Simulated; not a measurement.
# Pd3Gd3Mg3, PBE +U: a self-consistent calculation at fixed positions

Program: an electronic-structure code (development build), plane waves with its own PAW datasets. The cell is strained, with displaced atoms. It was generated, and needn't be a real material.

## Input

Lengths are in Å, energies in eV and positions fractional. Keys for the starting density, mixing and convergence are left out.

```yaml
crystal:
  lattice:
    - [7.78687, -0.049496, 0.174028]
    - [-3.9363, 6.553953, 0.101862]
    - [0.093754, 0.117494, 4.037163]
  atoms:
    - { symbol: Pd, position: [0.33509, 0.667086, 0.495954], spin: 1.0 }
    - { symbol: Pd, position: [0.672667, 0.337363, 0.491262], spin: 1.0 }
    - { symbol: Gd, position: [0.413685, 0.00183, 0.010423], spin: 7.0 }
    - { symbol: Gd, position: [0.59023, 0.59268, 0.993895], spin: 7.0 }
    - { symbol: Gd, position: [0.999589, 0.414229, 0.00048], spin: 7.0 }
    - { symbol: Pd, position: [0.007986, 0.005122, 0.99972], spin: 1.0 }
    - { symbol: Mg, position: [0.757504, 0.004357, 0.488478] }
    - { symbol: Mg, position: [0.242858, 0.242683, 0.50156] }
    - { symbol: Mg, position: [0.999851, 0.758442, 0.493331] }
kpoints:
  mp_grid: { grid: [3, 3, 5], shift: [0.5, 0.0, 0.5] }
magnetization:
  spin_polarized: true
scf:
  occupations: { method: fermi_dirac }
hamiltonian:
  pseudopotentials: { kind: paw }
  xc: pbe
  hubbard: { projectors: atomic, sites: [{ species: Gd, l: f, u_eff: 6.27 }] }
basis:
  ecutwfc: 420
```

## Result

- Free energy: -54692.0655 eV per cell, -6076.8962 eV per atom (its zero depends on the PAW datasets)
- Energy extrapolated to zero smearing: -54691.9677 eV per cell
- Valence electrons: 138
- k-points at the start of the run: 23
- Spin: collinear
- Total spin moment of the cell: about 22.3 μB

Electrons near each atom are the smooth valence density's integral over a sphere (radii in Å: Pd 1.40, Gd 1.40, Mg 1.40). The spheres may overlap, only waves up to 11 Å⁻¹ are summed, and the values aren't ionic charges. The spin moments are the program's own, from other spheres that don't overlap.

| Atom | Electrons | Spin moment, μB |
|---|---|---|
| Pd 1 | 17.28 | -0.04 |
| Pd 2 | 17.29 | -0.04 |
| Gd 3 | 15.63 | 7.13 |
| Gd 4 | 15.62 | 7.15 |
| Gd 5 | 15.64 | 7.13 |
| Pd 6 | 17.33 | -0.01 |
| Mg 7 | 9.02 | 0.01 |
| Mg 8 | 9.05 | 0.01 |
| Mg 9 | 9.03 | 0.01 |

Long-wave Fourier components of the smooth valence density, as its integral over the cell times exp(-iG·r), in electrons:

| h k l | d, Å | Re | Im |
|---|---|---|---|
| 1 -1 0 | 6.726 | -1.41 | -0.12 |
| 1 0 0 | 6.638 | -0.64 | -0.06 |
| 0 1 0 | 6.520 | -1.15 | -0.15 |
| 0 0 1 | 4.029 | 0.26 | -2.34 |
| 2 -1 0 | 3.890 | 18.6 | 6.85 |
| 1 -2 0 | 3.819 | 18.8 | -9.31 |
| 1 1 0 | 3.771 | 17.8 | -11.0 |
| 1 0 1 | 3.555 | 9.76 | -0.23 |
| 0 1 1 | 3.521 | 9.71 | -1.22 |
| 1 -1 1 | 3.471 | 9.14 | 1.36 |
| 1 -1 -1 | 3.442 | 10.0 | -2.05 |
| 2 -2 0 | 3.363 | 14.5 | -0.19 |
| 1 0 -1 | 3.343 | 8.65 | -1.05 |
| 0 1 -1 | 3.341 | 9.74 | 0.96 |

This state isn't known to be the ground state.
